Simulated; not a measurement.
# Zr2Se2Ge2, PBE: a self-consistent calculation at fixed positions

Program: an electronic-structure code (development build), plane waves with its own PAW datasets. The cell is strained, with displaced atoms. It was generated, and needn't be a real material.

## Input

Lengths are in Å, energies in eV and positions fractional. Keys for the starting density, mixing and convergence are left out.

```yaml
crystal:
  lattice:
    - [3.682383, 0.002946, 0.01326]
    - [0.002946, 3.719836, -0.011366]
    - [0.029594, -0.025366, 8.503771]
  atoms:
    - { symbol: Zr, position: [0.948747, 0.462681, 0.273485] }
    - { symbol: Zr, position: [0.506754, 0.963989, 0.713387] }
    - { symbol: Se, position: [0.032223, 0.522178, 0.632696] }
    - { symbol: Se, position: [0.484033, 0.024065, 0.389582] }
    - { symbol: Ge, position: [0.945672, 0.913297, 0.035487] }
    - { symbol: Ge, position: [0.495697, 0.573598, 0.00498] }
kpoints:
  mp_grid: { grid: [5, 5, 2], shift: [0.0, 0.0, 0.5] }
magnetization:
  spin_polarized: false
scf:
  occupations: { method: fermi_dirac }
  lower_state_search: "off"
hamiltonian:
  pseudopotentials: { kind: paw }
  xc: pbe
basis:
  ecutwfc: 420
```

## Result

- Free energy: -27899.5984 eV per cell, -4649.9331 eV per atom (its zero depends on the PAW datasets)
- Energy extrapolated to zero smearing: -27899.5650 eV per cell
- Valence electrons: 84
- k-points at the start of the run: 25
- Spin: not polarised

Electrons near each atom are the smooth valence density's integral over a sphere (radii in Å: Zr 1.40, Se 1.40, Ge 1.40). The spheres may overlap, only waves up to 11 Å⁻¹ are summed, and the values aren't ionic charges.

| Atom | Electrons |
|---|---|
| Zr 1 | 10.09 |
| Zr 2 | 10.04 |
| Se 3 | 15.31 |
| Se 4 | 15.28 |
| Ge 5 | 13.47 |
| Ge 6 | 13.41 |

Long-wave Fourier components of the smooth valence density, as its integral over the cell times exp(-iG·r), in electrons:

| h k l | d, Å | Re | Im |
|---|---|---|---|
| 0 0 1 | 8.504 | 0.32 | -1.99 |
| 0 0 2 | 4.252 | 7.72 | -7.04 |
| 0 1 0 | 3.720 | -0.47 | 10.2 |
| 1 0 0 | 3.682 | -1.14 | 2.25 |
| 0 1 -1 | 3.416 | 1.81 | 14.9 |
| 0 1 1 | 3.400 | -6.39 | 5.11 |
| 1 0 1 | 3.388 | 4.66 | 6.53 |
| 1 0 -1 | 3.370 | -2.58 | 3.89 |
| 0 0 3 | 2.834 | 35.9 | -8.84 |
| 0 1 -2 | 2.808 | -4.22 | -5.47 |
| 1 0 2 | 2.793 | -4.47 | -18.9 |
| 0 1 2 | 2.791 | 8.37 | 21.7 |
| 1 0 -2 | 2.774 | -4.15 | 20.3 |
| 1 1 0 | 2.619 | -14.5 | 3.43 |

This state isn't known to be the ground state.
